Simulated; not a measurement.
# Yb4Au6Sn4, a composed functional: a self-consistent calculation at fixed positions

Program: an electronic-structure code (development build), plane waves with its own PAW datasets. The cell is strained, with displaced atoms. It was generated, and needn't be a real material.

## Input

Lengths are in Å, energies in eV and positions fractional. Keys for the starting density, mixing and convergence are left out.

```yaml
crystal:
  lattice:
    - [4.814321, 0.036199, -0.026418]
    - [-2.375811, 4.007976, 0.017348]
    - [-2.48332, 1.339595, 15.840209]
  atoms:
    - { symbol: Yb, position: [0.419646, 0.600905, 0.265756] }
    - { symbol: Yb, position: [0.580833, 0.41756, 0.739289] }
    - { symbol: Yb, position: [0.511007, 0.495496, 0.499825] }
    - { symbol: Yb, position: [0.008437, 0.974701, 0.998498] }
    - { symbol: Au, position: [0.034745, 0.886416, 0.19644] }
    - { symbol: Au, position: [0.943873, 0.054094, 0.805686] }
    - { symbol: Au, position: [0.208424, 0.7942, 0.60496] }
    - { symbol: Au, position: [0.76005, 0.165569, 0.398185] }
    - { symbol: Au, position: [0.349913, 0.636989, 0.072846] }
    - { symbol: Au, position: [0.643515, 0.361168, 0.929037] }
    - { symbol: Sn, position: [0.158946, 0.904258, 0.374318] }
    - { symbol: Sn, position: [0.856215, 0.103433, 0.627531] }
    - { symbol: Sn, position: [0.297671, 0.714592, 0.873472] }
    - { symbol: Sn, position: [0.69059, 0.286851, 0.124346] }
kpoints:
  mp_grid: { grid: [4, 5, 2], shift: [0.5, 0.0, 0.5] }
magnetization:
  spin_polarized: false
scf:
  occupations: { method: fermi_dirac }
  lower_state_search: "off"
hamiltonian:
  pseudopotentials: { kind: paw }
  xc:
    exchange: { pbe: { weight: 1.0, kappa: 0.972, mu: 0.1291 } }
    correlation: lyp
basis:
  ecutwfc: 420
```

## Result

- Free energy: -156355.0539 eV per cell, -11168.2181 eV per atom (its zero depends on the PAW datasets)
- Energy extrapolated to zero smearing: -156354.8242 eV per cell
- Valence electrons: 266
- k-points at the start of the run: 20
- Spin: not polarised

Electrons near each atom are the smooth valence density's integral over a sphere (radii in Å: Yb 1.40, Au 1.40, Sn 1.40). The spheres may overlap, only waves up to 11 Å⁻¹ are summed, and the values aren't ionic charges.

| Atom | Electrons |
|---|---|
| Yb 1 | 22.11 |
| Yb 2 | 22.10 |
| Yb 3 | 22.03 |
| Yb 4 | 22.19 |
| Au 5 | 17.98 |
| Au 6 | 17.99 |
| Au 7 | 17.92 |
| Au 8 | 17.97 |
| Au 9 | 17.97 |
| Au 10 | 17.99 |
| Sn 11 | 12.47 |
| Sn 12 | 12.42 |
| Sn 13 | 12.32 |
| Sn 14 | 12.33 |

Long-wave Fourier components of the smooth valence density, as its integral over the cell times exp(-iG·r), in electrons:

| h k l | d, Å | Re | Im |
|---|---|---|---|
| 0 0 1 | 15.825 | 12.6 | 0.51 |
| 0 0 2 | 7.912 | 3.99 | 1.79 |
| 0 0 3 | 5.275 | 1.81 | -0.51 |
| 1 0 0 | 4.141 | -13.3 | 1.52 |
| 1 0 -1 | 4.103 | 35.0 | -4.13 |
| 1 -1 -1 | 4.092 | -6.65 | -8.84 |
| 1 -1 0 | 4.037 | 27.2 | -7.36 |
| 0 1 0 | 4.011 | -3.10 | 9.91 |
| 0 1 1 | 3.970 | 30.2 | 3.09 |
| 0 0 4 | 3.956 | 8.00 | -0.58 |
| 1 0 1 | 3.915 | 0.67 | 0.49 |
| 1 -1 -2 | 3.891 | -3.39 | -7.21 |
| 1 0 -2 | 3.822 | 13.5 | 3.28 |
| 0 1 -1 | 3.810 | -13.4 | 3.86 |

This state isn't known to be the ground state.
